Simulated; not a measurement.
# Ni2Mo2F6, a composed functional: a self-consistent calculation at fixed positions

Program: an electronic-structure code (development build), plane waves with its own PAW datasets. The cell is a known structure type with other elements put in, at an estimated volume. It was generated, and needn't be a real material.

## Input

Lengths are in Å, energies in eV and positions fractional. Keys for the starting density, mixing and convergence are left out.

```yaml
crystal:
  lattice:
    - [2.72677571, 4.7229104, 0.0]
    - [-2.72677571, 4.7229104, 0.0]
    - [0.0, 0.0, 4.56940521]
  atoms:
    - { symbol: Ni, position: [0.0, 0.0, 0.0] }
    - { symbol: Ni, position: [0.0, 0.0, 0.5] }
    - { symbol: Mo, position: [0.3333, 0.3334, 0.75] }
    - { symbol: Mo, position: [0.6666, 0.6667, 0.25] }
    - { symbol: F, position: [0.8569, 0.8569, 0.25] }
    - { symbol: F, position: [0.1431, 0.7138, 0.75] }
    - { symbol: F, position: [0.2862, 0.8569, 0.25] }
    - { symbol: F, position: [0.1431, 0.1431, 0.75] }
    - { symbol: F, position: [0.8569, 0.2862, 0.25] }
    - { symbol: F, position: [0.7138, 0.1431, 0.75] }
kpoints:
  mp_grid: { grid: [4, 4, 4], shift: [0.0, 0.0, 0.5] }
magnetization:
  spin_polarized: false
scf:
  occupations: { method: fermi_dirac }
  lower_state_search: "off"
hamiltonian:
  pseudopotentials: { kind: paw }
  xc: { exchange: r2scan, correlation: pbesol }
basis:
  ecutwfc: 500
```

## Result

- Free energy: -26498.4559 eV per cell, -2649.8456 eV per atom (its zero depends on the PAW datasets)
- Energy extrapolated to zero smearing: -26498.3002 eV per cell
- Valence electrons: 106
- k-points at the start of the run: 14
- Spin: not polarised

Electrons near each atom are the smooth valence density's integral over a sphere (radii in Å: Ni 1.38, Mo 1.40, F 0.96). The spheres may overlap, only waves up to 11 Å⁻¹ are summed, and the values aren't ionic charges.

| Atom | Electrons |
|---|---|
| Ni 1 | 20.63 |
| Ni 2 | 20.63 |
| Mo 3 | 13.73 |
| Mo 4 | 13.73 |
| F 5 | 7.05 |
| F 6 | 7.05 |
| F 7 | 7.05 |
| F 8 | 7.05 |
| F 9 | 7.05 |
| F 10 | 7.05 |

Long-wave Fourier components of the smooth valence density, as its integral over the cell times exp(-iG·r), in electrons:

| h k l | d, Å | Re | Im |
|---|---|---|---|
| 0 1 0 | 4.723 | 33.6 | 0.00 |
| 1 0 0 | 4.723 | 33.6 | 0.00 |
| 1 1 0 | 4.723 | 33.6 | 0.00 |
| 0 1 1 | 3.284 | 21.0 | 0.00 |
| 0 1 -1 | 3.284 | -21.0 | 0.00 |
| 1 0 1 | 3.284 | 21.0 | 0.00 |
| 1 0 -1 | 3.284 | -21.0 | 0.00 |
| 1 1 1 | 3.284 | -21.0 | 0.00 |
| 1 1 -1 | 3.284 | 21.0 | 0.00 |
| 1 -1 0 | 2.727 | 32.2 | 0.01 |
| 1 2 0 | 2.727 | 32.2 | 0.00 |
| 2 1 0 | 2.727 | 32.2 | 0.00 |
| 0 2 0 | 2.361 | 5.30 | 0.00 |
| 2 0 0 | 2.361 | 5.30 | 0.00 |

This state isn't known to be the ground state.
